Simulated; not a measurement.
# Dy2Cl2O4H4, PBE: a self-consistent calculation at fixed positions

Program: an electronic-structure code (development build), plane waves with its own PAW datasets. The cell is strained, with displaced atoms. It was generated, and needn't be a real material.

## Input

Lengths are in Å, energies in eV and positions fractional. Keys for the starting density, mixing and convergence are left out.

```yaml
crystal:
  lattice:
    - [6.321035, 0.152738, 0.011735]
    - [0.089902, 3.641944, -0.037573]
    - [-2.077769, -0.115334, 6.337786]
  atoms:
    - { symbol: Dy, position: [0.297601, 0.261282, 0.126454] }
    - { symbol: Dy, position: [0.714381, 0.742773, 0.898013] }
    - { symbol: Cl, position: [0.264913, 0.714478, 0.450325] }
    - { symbol: Cl, position: [0.772666, 0.288283, 0.576828] }
    - { symbol: O, position: [0.100595, 0.755261, 0.91125] }
    - { symbol: O, position: [0.900089, 0.273814, 0.098468] }
    - { symbol: H, position: [0.122887, 0.769349, 0.7478] }
    - { symbol: H, position: [0.875526, 0.236868, 0.240481] }
    - { symbol: O, position: [0.562818, 0.76577, 0.176919] }
    - { symbol: O, position: [0.436857, 0.255194, 0.83859] }
    - { symbol: H, position: [0.689292, 0.762646, 0.317148] }
    - { symbol: H, position: [0.335035, 0.259773, 0.701153] }
kpoints:
  mp_grid: { grid: [3, 5, 3], shift: [0.0, 0.0, 0.5] }
magnetization:
  spin_polarized: false
scf:
  occupations: { method: fermi_dirac }
  lower_state_search: "off"
hamiltonian:
  pseudopotentials: { kind: paw }
  xc: pbe
basis:
  ecutwfc: 420
```

## Result

- Free energy: -25707.6418 eV per cell, -2142.3035 eV per atom (its zero depends on the PAW datasets)
- Energy extrapolated to zero smearing: -25706.8422 eV per cell
- Valence electrons: 82
- k-points at the start of the run: 23
- Spin: not polarised

Electrons near each atom are the smooth valence density's integral over a sphere (radii in Å: Dy 1.40, Cl 1.28, O 0.95, H 0.66). The spheres may overlap, only waves up to 11 Å⁻¹ are summed, and the values aren't ionic charges.

| Atom | Electrons |
|---|---|
| Dy 1 | 17.77 |
| Dy 2 | 17.80 |
| Cl 3 | 6.24 |
| Cl 4 | 6.23 |
| O 5 | 5.70 |
| O 6 | 5.82 |
| H 7 | 0.69 |
| H 8 | 0.92 |
| O 9 | 5.81 |
| O 10 | 5.87 |
| H 11 | 0.91 |
| H 12 | 1.12 |

Long-wave Fourier components of the smooth valence density, as its integral over the cell times exp(-iG·r), in electrons:

| h k l | d, Å | Re | Im |
|---|---|---|---|
| 0 0 1 | 6.341 | 29.6 | -1.56 |
| 1 0 0 | 6.006 | -9.48 | 0.33 |
| 1 0 -1 | 5.244 | 11.8 | 0.15 |
| 1 0 1 | 3.812 | -16.6 | 3.11 |
| 0 1 0 | 3.638 | -3.85 | 0.02 |
| 1 0 -2 | 3.248 | 18.2 | 2.71 |
| 0 1 -1 | 3.184 | 11.5 | 0.70 |
| 0 0 2 | 3.170 | 5.62 | -1.15 |
| 1 1 0 | 3.168 | -16.5 | 0.21 |
| 0 1 1 | 3.128 | -11.0 | 0.80 |
| 2 0 -1 | 3.111 | -12.1 | -0.75 |
| 1 1 -1 | 3.065 | -15.5 | -1.04 |
| 1 -1 0 | 3.058 | 15.6 | -0.16 |
| 2 0 0 | 3.003 | -20.1 | 3.40 |

This state isn't known to be the ground state.
